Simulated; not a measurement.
# KErS2, PBEsol +U: a self-consistent calculation at fixed positions

Program: an electronic-structure code (development build), plane waves with its own PAW datasets. The cell is disordered. It was generated, and needn't be a real material.

## Input

Lengths are in Å, energies in eV and positions fractional. Keys for the starting density, mixing and convergence are left out.

```yaml
crystal:
  lattice:
    - [4.931982, -1.343577, -0.175527]
    - [0.257109, 5.332091, -0.285029]
    - [0.438141, -1.181172, 4.032217]
  atoms:
    - { symbol: K, position: [0.780685, 0.338469, 0.743058] }
    - { symbol: Er, position: [0.1936, 0.889673, 0.337511] }
    - { symbol: S, position: [0.435222, 0.670854, 0.690478] }
    - { symbol: S, position: [0.743132, 0.929874, 0.071353] }
kpoints:
  mp_grid: { grid: [4, 4, 5], shift: [0.5, 0.0, 0.5] }
magnetization:
  spin_polarized: false
scf:
  occupations: { method: fermi_dirac, width: 0.0872 }
hamiltonian:
  pseudopotentials: { kind: paw }
  xc: pbesol
  hubbard:
    projectors: all-electron-ortho-atomic
    sites: [{ species: Er, l: f, u: 4.86, j: 0.53 }]
basis:
  ecutwfc: 420
```

## Result

- Free energy: -15259.7360 eV per cell, -3814.9340 eV per atom (its zero depends on the PAW datasets)
- Energy extrapolated to zero smearing: -15259.7048 eV per cell
- Valence electrons: 43
- k-points at the start of the run: 40
- Spin: not polarised

Electrons near each atom are the smooth valence density's integral over a sphere (radii in Å: K 1.40, Er 1.40, S 1.32). The spheres may overlap, only waves up to 11 Å⁻¹ are summed, and the values aren't ionic charges.

| Atom | Electrons |
|---|---|
| K 1 | 7.93 |
| Er 2 | 20.05 |
| S 3 | 5.32 |
| S 4 | 5.36 |

Eigenvalues of the Hubbard occupation matrices (for one spin):

- Er 2 4f: 0.01 0.97 0.99 0.99 0.99 1.00 1.00

Long-wave Fourier components of the smooth valence density, as its integral over the cell times exp(-iG·r), in electrons:

| h k l | d, Å | Re | Im |
|---|---|---|---|
| 1 0 0 | 4.982 | 3.34 | -7.64 |
| 0 1 0 | 4.974 | 12.4 | 11.8 |
| 0 0 1 | 3.983 | -7.05 | -6.39 |
| 1 -1 0 | 3.886 | -9.54 | -10.7 |
| 0 1 -1 | 3.709 | -14.7 | 11.9 |
| 1 -1 1 | 3.320 | -8.18 | 8.04 |
| 1 1 0 | 3.241 | 18.4 | -10.4 |
| 1 0 1 | 3.235 | -16.9 | 4.46 |
| 1 0 -1 | 3.000 | 12.7 | 15.2 |
| 0 1 1 | 2.730 | 6.73 | -17.8 |
| 1 1 -1 | 2.719 | -7.13 | 10.7 |
| 2 0 0 | 2.491 | -14.2 | -5.62 |
| 0 2 0 | 2.487 | 0.73 | 16.3 |
| 0 2 -1 | 2.475 | -8.80 | -0.04 |

This state isn't known to be the ground state.
